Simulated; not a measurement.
# Cu2Zr4, HSE06: a self-consistent calculation at fixed positions

Program: an electronic-structure code (development build), plane waves with its own PAW datasets. The cell is a known structure type with other elements put in, at an estimated volume. It was generated, and needn't be a real material.

## Input

Lengths are in Å, energies in eV and positions fractional. Keys for the starting density, mixing and convergence are left out.

```yaml
crystal:
  lattice:
    - [-3.083983, 3.083983, 2.528818]
    - [3.083983, -3.083983, 2.528818]
    - [3.083983, 3.083983, -2.528818]
  atoms:
    - { symbol: Cu, position: [0.25, 0.25, 0.0] }
    - { symbol: Cu, position: [0.75, 0.75, 0.0] }
    - { symbol: Zr, position: [0.663, 0.163, 0.826] }
    - { symbol: Zr, position: [0.163, 0.337, 0.5] }
    - { symbol: Zr, position: [0.337, 0.837, 0.174] }
    - { symbol: Zr, position: [0.837, 0.663, 0.5] }
kpoints:
  mp_grid: { grid: [3, 3, 3], shift: [0, 0, 0] }
magnetization:
  spin_polarized: false
scf:
  occupations: { method: fermi_dirac }
hamiltonian:
  pseudopotentials: { kind: paw }
  xc: hse06
basis:
  ecutwfc: 420
```

## Result

The hybrid ran on the mesh above. Its free energy and density were then corrected to a 5×5×4 mesh, by adding the change that a PBE run showed between the two meshes.

- Free energy: -29991.1246 eV per cell, -4998.5208 eV per atom (its zero depends on the PAW datasets)
- Valence electrons: 86
- k-points at the start of the run: 6
- Spin: not polarised

Electrons near each atom are the smooth valence density's integral over a sphere (radii in Å: Cu 1.40, Zr 1.40). The spheres may overlap, only waves up to 11 Å⁻¹ are summed, and the values aren't ionic charges.

| Atom | Electrons |
|---|---|
| Cu 1 | 19.31 |
| Cu 2 | 19.31 |
| Zr 3 | 10.34 |
| Zr 4 | 10.34 |
| Zr 5 | 10.34 |
| Zr 6 | 10.34 |

Long-wave Fourier components of the smooth valence density, as the integral over the cell of the density times exp(-iG·r), in electrons:

| h k l | d, Å | Re | Im |
|---|---|---|---|
| 1 -1 0 | 4.361 | 24.1 | 0.00 |
| 0 0 1 | 4.361 | 24.1 | 0.00 |
| 1 -1 -1 | 3.084 | 18.3 | 0.00 |
| 1 -1 1 | 3.084 | 18.3 | 0.00 |
| 1 1 -1 | 2.529 | -7.96 | 0.00 |
| 2 -1 -1 | 2.422 | -13.3 | 0.00 |
| 0 1 1 | 2.422 | 13.3 | 0.00 |
| 0 1 -2 | 2.422 | -13.3 | 0.00 |
| 1 0 1 | 2.422 | -13.3 | 0.00 |
| 1 0 -2 | 2.422 | 13.3 | 0.00 |
| 1 -2 0 | 2.422 | -13.3 | 0.00 |
| 1 -2 1 | 2.422 | 13.3 | 0.00 |
| 2 -1 0 | 2.422 | 13.3 | 0.00 |
| 0 2 -1 | 2.188 | -28.3 | 0.00 |

This state isn't known to be the ground state.
